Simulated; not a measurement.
# YTl, a composed functional: a self-consistent calculation at fixed positions

Program: an electronic-structure code (development build), plane waves with its own PAW datasets. The cell is a slab in vacuum. It was generated, and needn't be a real material.

## Input

Lengths are in Å, energies in eV and positions fractional. Keys for the starting density, mixing and convergence are left out.

```yaml
crystal:
  lattice:
    - [3.709531, 0.0, 0.0]
    - [0.147489, -3.797096, 0.0]
    - [0.0, 0.0, 13.352288]
  atoms:
    - { symbol: "Y", position: [0.520977, 0.521097, 0.233628] }
    - { symbol: Tl, position: [0.956678, 0.060089, 0.096505] }
kpoints:
  mp_grid: { grid: [5, 5, 1], shift: [0.5, 0.0, 0.0] }
magnetization:
  spin_polarized: false
scf:
  occupations: { method: fermi_dirac }
  lower_state_search: "off"
hamiltonian:
  pseudopotentials: { kind: paw }
  xc: { exchange: { pbe: 0.19, slater: 0.81 }, correlation: lda }
basis:
  ecutwfc: 420
```

## Result

- Free energy: -14993.6243 eV per cell, -7496.8122 eV per atom (its zero depends on the PAW datasets)
- Energy extrapolated to zero smearing: -14993.5893 eV per cell
- Valence electrons: 24
- k-points at the start of the run: 13
- Spin: not polarised

Electrons near each atom are the smooth valence density's integral over a sphere (radii in Å: Y 1.40, Tl 1.40). The spheres may overlap, only waves up to 11 Å⁻¹ are summed, and the values aren't ionic charges.

| Atom | Electrons |
|---|---|
| Y 1 | 8.80 |
| Tl 2 | 11.30 |

Long-wave Fourier components of the smooth valence density, as its integral over the cell times exp(-iG·r), in electrons:

| h k l | d, Å | Re | Im |
|---|---|---|---|
| 0 0 1 | 13.352 | 11.4 | -17.5 |
| 0 0 2 | 6.676 | -4.99 | -12.5 |
| 0 0 3 | 4.451 | -4.75 | -2.07 |
| 0 1 0 | 3.797 | 1.57 | -2.32 |
| 1 0 0 | 3.707 | 1.84 | 3.10 |
| 0 1 1 | 3.652 | 4.64 | -0.70 |
| 0 1 -1 | 3.652 | 6.52 | -4.13 |
| 1 0 1 | 3.572 | 7.76 | 3.40 |
| 1 0 -1 | 3.572 | 3.64 | 0.40 |
| 0 0 4 | 3.338 | -0.33 | -2.59 |
| 0 1 2 | 3.301 | 5.47 | -7.06 |
| 0 1 -2 | 3.301 | 10.4 | 3.66 |
| 1 0 2 | 3.241 | 9.93 | -5.53 |
| 1 0 -2 | 3.241 | 5.81 | 5.48 |

This state isn't known to be the ground state.
